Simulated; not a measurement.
# Ge8Li8, a composed functional: a self-consistent calculation at fixed positions

Program: an electronic-structure code (development build), plane waves with its own PAW datasets. The cell is strained, with displaced atoms. It was generated, and needn't be a real material.

## Input

Lengths are in Å, energies in eV and positions fractional. Keys for the starting density, mixing and convergence are left out.

```yaml
crystal:
  lattice:
    - [0.077571, 0.02713, 5.648609]
    - [4.801114, -4.646254, 2.866879]
    - [4.793998, 4.716708, -2.735932]
  atoms:
    - { symbol: Ge, position: [0.558763, 0.169453, 0.057442] }
    - { symbol: Ge, position: [0.212721, 0.45056, 0.164784] }
    - { symbol: Ge, position: [0.160225, 0.344657, 0.455549] }
    - { symbol: Ge, position: [0.996771, 0.043519, 0.33733] }
    - { symbol: Ge, position: [0.44635, 0.841823, 0.933787] }
    - { symbol: Ge, position: [0.80087, 0.56571, 0.855765] }
    - { symbol: Ge, position: [0.836799, 0.658517, 0.562665] }
    - { symbol: Ge, position: [0.009881, 0.937859, 0.676639] }
    - { symbol: Li, position: [0.964302, 0.191913, 0.964228] }
    - { symbol: Li, position: [0.649463, 0.539423, 0.196979] }
    - { symbol: Li, position: [0.699332, 0.29711, 0.53081] }
    - { symbol: Li, position: [0.485585, 0.951218, 0.317396] }
    - { symbol: Li, position: [0.059964, 0.801688, 0.044968] }
    - { symbol: Li, position: [0.359752, 0.449875, 0.824021] }
    - { symbol: Li, position: [0.311156, 0.675904, 0.461492] }
    - { symbol: Li, position: [0.499351, 0.046473, 0.703849] }
kpoints:
  mp_grid: { grid: [4, 3, 3], shift: [0.0, 0.0, 0.0] }
magnetization:
  spin_polarized: false
scf:
  occupations: { method: fermi_dirac, width: 0.0633 }
  lower_state_search: "off"
hamiltonian:
  pseudopotentials: { kind: paw }
  xc: { exchange: slater, correlation: vwn5 }
basis:
  ecutwfc: 420
```

## Result

- Free energy: -35346.7468 eV per cell, -2209.1717 eV per atom (its zero depends on the PAW datasets)
- Energy extrapolated to zero smearing: -35346.7310 eV per cell
- Valence electrons: 136
- k-points at the start of the run: 19
- Spin: not polarised

Electrons near each atom are the smooth valence density's integral over a sphere (radii in Å: Ge 1.40, Li 1.40). The spheres may overlap, only waves up to 11 Å⁻¹ are summed, and the values aren't ionic charges.

| Atom | Electrons |
|---|---|
| Ge 1 | 13.11 |
| Ge 2 | 13.16 |
| Ge 3 | 13.11 |
| Ge 4 | 13.05 |
| Ge 5 | 13.18 |
| Ge 6 | 13.18 |
| Ge 7 | 13.15 |
| Ge 8 | 13.12 |
| Li 9 | 2.80 |
| Li 10 | 2.77 |
| Li 11 | 2.77 |
| Li 12 | 2.78 |
| Li 13 | 2.90 |
| Li 14 | 2.82 |
| Li 15 | 2.83 |
| Li 16 | 2.87 |

Long-wave Fourier components of the smooth valence density, as its integral over the cell times exp(-iG·r), in electrons:

| h k l | d, Å | Re | Im |
|---|---|---|---|
| 0 0 1 | 6.759 | 1.80 | 1.36 |
| 0 1 0 | 6.661 | -0.87 | 2.05 |
| 1 1 0 | 4.925 | -14.7 | 2.30 |
| 1 0 0 | 4.859 | 15.7 | -0.75 |
| 1 1 -1 | 4.819 | -14.6 | 3.11 |
| 1 0 -1 | 4.809 | -14.1 | 0.60 |
| 0 1 1 | 4.796 | -23.0 | 1.88 |
| 0 1 -1 | 4.694 | 23.4 | -1.24 |
| 1 1 1 | 3.468 | 12.3 | -2.66 |
| 1 2 0 | 3.426 | 54.5 | -2.74 |
| 1 0 1 | 3.425 | -47.2 | 2.05 |
| 0 0 2 | 3.380 | 13.6 | 1.67 |
| 1 0 -2 | 3.373 | -11.6 | 2.42 |
| 1 2 -1 | 3.372 | 10.8 | -2.89 |

This state isn't known to be the ground state.
